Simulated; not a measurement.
# Cu2O2Cl2, a composed functional: a self-consistent calculation at fixed positions

Program: an electronic-structure code (development build), plane waves with its own PAW datasets. The cell is a known structure type with other elements put in, at an estimated volume. It was generated, and needn't be a real material.

## Input

Lengths are in Å, energies in eV and positions fractional. Keys for the starting density, mixing and convergence are left out.

```yaml
crystal:
  lattice:
    - [3.793896, 0.0, 0.0]
    - [0.0, 3.338629, 0.0]
    - [0.0, 0.0, 7.739548]
  atoms:
    - { symbol: Cu, position: [0.0, 0.5, 0.097], spin: 1.0 }
    - { symbol: Cu, position: [0.5, 0.0, 0.903], spin: -1.0 }
    - { symbol: O, position: [0.0, 0.0, 0.917] }
    - { symbol: O, position: [0.5, 0.5, 0.083] }
    - { symbol: Cl, position: [0.0, 0.0, 0.305] }
    - { symbol: Cl, position: [0.5, 0.5, 0.695] }
kpoints:
  mp_grid: { grid: [5, 5, 3], shift: [0, 0, 0] }
magnetization:
  spin_polarized: true
scf:
  occupations: { method: fermi_dirac, width: 0.0258 }
hamiltonian:
  pseudopotentials: { kind: paw }
  xc:
    exchange: pbe
    correlation: pbe
    exx: [{ coeff: 0.245, omega: 0.613 }, { coeff: 0.096 }]
basis:
  ecutwfc: 420
```

## Result

- Free energy: -16538.9103 eV per cell, -2756.4850 eV per atom (its zero depends on the PAW datasets)
- Energy extrapolated to zero smearing: -16538.9103 eV per cell
- Valence electrons: 64
- k-points at the start of the run: 18
- Spin: collinear
- Total spin moment of the cell: about -4.0 μB

Electrons near each atom are the smooth valence density's integral over a sphere (radii in Å: Cu 1.40, O 0.95, Cl 1.28). The spheres may overlap, only waves up to 11 Å⁻¹ are summed, and the values aren't ionic charges. The spin moments are the program's own, from other spheres that don't overlap.

| Atom | Electrons | Spin moment, μB |
|---|---|---|
| Cu 1 | 18.94 | -0.96 |
| Cu 2 | 18.94 | -0.96 |
| O 3 | 5.63 | -0.62 |
| O 4 | 5.63 | -0.62 |
| Cl 5 | 6.18 | -0.33 |
| Cl 6 | 6.18 | -0.33 |

Long-wave Fourier components of the smooth valence density, as its integral over the cell times exp(-iG·r), in electrons:

| h k l | d, Å | Re | Im |
|---|---|---|---|
| 0 0 1 | 7.739 | 35.2 | 0.00 |
| 0 0 2 | 3.870 | 8.72 | 0.00 |
| 1 0 1 | 3.407 | 0.00 | -20.1 |
| 1 0 -1 | 3.407 | 0.00 | 20.1 |
| 0 1 1 | 3.066 | 0.00 | 14.2 |
| 0 1 -1 | 3.066 | 0.00 | -14.2 |
| 1 0 2 | 2.709 | 0.00 | -15.0 |
| 1 0 -2 | 2.709 | 0.00 | 15.0 |
| 0 0 3 | 2.580 | -2.11 | 0.00 |
| 0 1 2 | 2.528 | 0.00 | 34.8 |
| 0 1 -2 | 2.528 | 0.00 | -34.8 |
| 1 1 0 | 2.506 | -13.5 | 0.00 |
| 1 -1 0 | 2.506 | -13.5 | 0.00 |
| 1 1 1 | 2.384 | -16.0 | 0.00 |

This state isn't known to be the ground state.
